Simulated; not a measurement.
# NaO2Rh, PBE0: a self-consistent calculation at fixed positions

Program: an electronic-structure code (development build), plane waves with its own PAW datasets. The cell is strained, with displaced atoms. It was generated, and needn't be a real material.

## Input

Lengths are in Å, energies in eV and positions fractional. Keys for the starting density, mixing and convergence are left out.

```yaml
crystal:
  lattice:
    - [3.164767, 0.008042, -0.02472]
    - [-1.575419, 2.728363, -0.009255]
    - [-0.045956, -1.863298, 5.248894]
  atoms:
    - { symbol: Na, position: [0.006969, 0.088894, 0.007762] }
    - { symbol: O, position: [0.211543, 0.460034, 0.69956] }
    - { symbol: O, position: [0.731257, 0.490505, 0.288764] }
    - { symbol: Rh, position: [0.539995, 0.054201, 0.53351], spin: 1.0 }
kpoints:
  mp_grid: { grid: [4, 4, 2], shift: [0, 0, 0] }
magnetization:
  spin_polarized: true
scf:
  occupations: { method: fermi_dirac }
hamiltonian:
  pseudopotentials: { kind: paw }
  xc: pbe0
basis:
  ecutwfc: 420
```

## Result

The hybrid ran on the mesh above. Its free energy and density were then corrected to a 7×7×4 mesh, by adding the change that a PBE run showed between the two meshes.

- Free energy: -9024.6271 eV per cell, -2256.1568 eV per atom (its zero depends on the PAW datasets)
- Valence electrons: 38
- k-points at the start of the run: 20
- Spin: collinear, with every site's spin moment under 0.01 μB

Electrons near each atom are the smooth valence density's integral over a sphere (radii in Å: Na 1.40, O 0.95, Rh 1.40). The spheres may overlap, only waves up to 11 Å⁻¹ are summed, and the values aren't ionic charges.

| Atom | Electrons |
|---|---|
| Na 1 | 8.52 |
| O 2 | 5.76 |
| O 3 | 5.63 |
| Rh 4 | 16.47 |

Long-wave Fourier components of the smooth valence density, as the integral over the cell of the density times exp(-iG·r), in electrons:

| h k l | d, Å | Re | Im |
|---|---|---|---|
| 0 0 1 | 5.234 | -9.08 | 2.41 |
| 0 1 -1 | 2.699 | -2.49 | -1.72 |
| 1 -1 0 | 2.695 | -3.81 | 2.30 |
| 1 0 0 | 2.693 | -2.51 | 2.18 |
| 0 0 2 | 2.617 | 7.81 | -4.93 |
| 1 0 -1 | 2.608 | 7.81 | -1.48 |
| 1 -1 1 | 2.576 | 6.98 | 1.21 |
| 0 1 0 | 2.568 | 6.07 | -7.64 |
| 0 1 -2 | 2.259 | 19.3 | -1.40 |
| 1 -1 -1 | 2.248 | 19.0 | 5.36 |
| 1 0 1 | 2.227 | 19.0 | -2.62 |
| 1 0 -2 | 2.089 | 1.38 | -0.59 |
| 1 -1 2 | 2.056 | 1.42 | 4.79 |
| 0 1 1 | 2.045 | 0.75 | 0.95 |

This state isn't known to be the ground state.
